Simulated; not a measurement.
# In2O4Li2, a composed functional: a self-consistent calculation at fixed positions

Program: an electronic-structure code (development build), plane waves with its own PAW datasets. The cell is a crystal's, with a point defect. It was generated, and needn't be a real material.

## Input

Lengths are in Å, energies in eV and positions fractional. Keys for the starting density, mixing and convergence are left out.

```yaml
crystal:
  lattice:
    - [-0.021448, 4.343214, 0.043952]
    - [4.500606, -0.021448, -0.10505]
    - [2.351731, 2.113959, -4.800881]
  atoms:
    - { symbol: In, position: [0.982777, 0.996881, 0.022849] }
    - { symbol: In, position: [0.777308, 0.261843, 0.511118] }
    - { symbol: O, position: [0.458522, 0.485582, 0.0102] }
    - { symbol: Li, position: [0.196787, 0.748805, 0.491101] }
    - { symbol: O, position: [0.267854, 0.253717, 0.497087] }
    - { symbol: O, position: [0.007021, 0.565915, 0.93161] }
    - { symbol: O, position: [0.504629, 0.024458, 0.957961] }
    - { symbol: Li, position: [0.727559, 0.75296, 0.513727] }
kpoints:
  mp_grid: { grid: [5, 5, 4], shift: [0.0, 0.0, 0.0] }
magnetization:
  spin_polarized: false
scf:
  occupations: { method: tetrahedron }
  lower_state_search: "off"
hamiltonian:
  pseudopotentials: { kind: paw }
  xc: { exchange: { b88: 0.64, rpbe: 0.36 }, correlation: pbe }
basis:
  ecutwfc: 420
```

## Result

- Free energy: -13902.9296 eV per cell, -1737.8662 eV per atom (its zero depends on the PAW datasets)
- Valence electrons: 56
- k-points at the start of the run: 51
- Spin: not polarised

Electrons near each atom are the smooth valence density's integral over a sphere (radii in Å: In 1.40, O 0.95, Li 1.40). The spheres may overlap, only waves up to 11 Å⁻¹ are summed, and the values aren't ionic charges.

| Atom | Electrons |
|---|---|
| In 1 | 11.52 |
| In 2 | 11.67 |
| O 3 | 5.25 |
| Li 4 | 2.91 |
| O 5 | 5.57 |
| O 6 | 5.47 |
| O 7 | 5.55 |
| Li 8 | 3.39 |

Long-wave Fourier components of the smooth valence density, as the integral over the cell of the density times exp(-iG·r), in electrons:

| h k l | d, Å | Re | Im |
|---|---|---|---|
| 0 0 1 | 4.766 | 5.38 | 2.41 |
| 0 1 1 | 4.142 | 5.44 | 9.38 |
| 0 1 0 | 3.995 | 3.69 | -9.01 |
| 1 0 0 | 3.981 | 5.74 | 3.71 |
| 1 0 1 | 3.923 | 1.57 | -4.55 |
| 1 -1 0 | 3.138 | 0.41 | -0.82 |
| 1 1 1 | 3.110 | 0.40 | 2.08 |
| 1 -1 -1 | 2.679 | 5.02 | 3.78 |
| 0 1 2 | 2.654 | 1.30 | -9.30 |
| 1 1 2 | 2.626 | 4.82 | -4.48 |
| 1 0 -1 | 2.588 | 1.93 | -2.68 |
| 1 1 0 | 2.583 | 4.96 | 4.07 |
| 1 -1 1 | 2.566 | 6.22 | -4.60 |
| 1 0 2 | 2.541 | 4.13 | 1.65 |

This state isn't known to be the ground state.
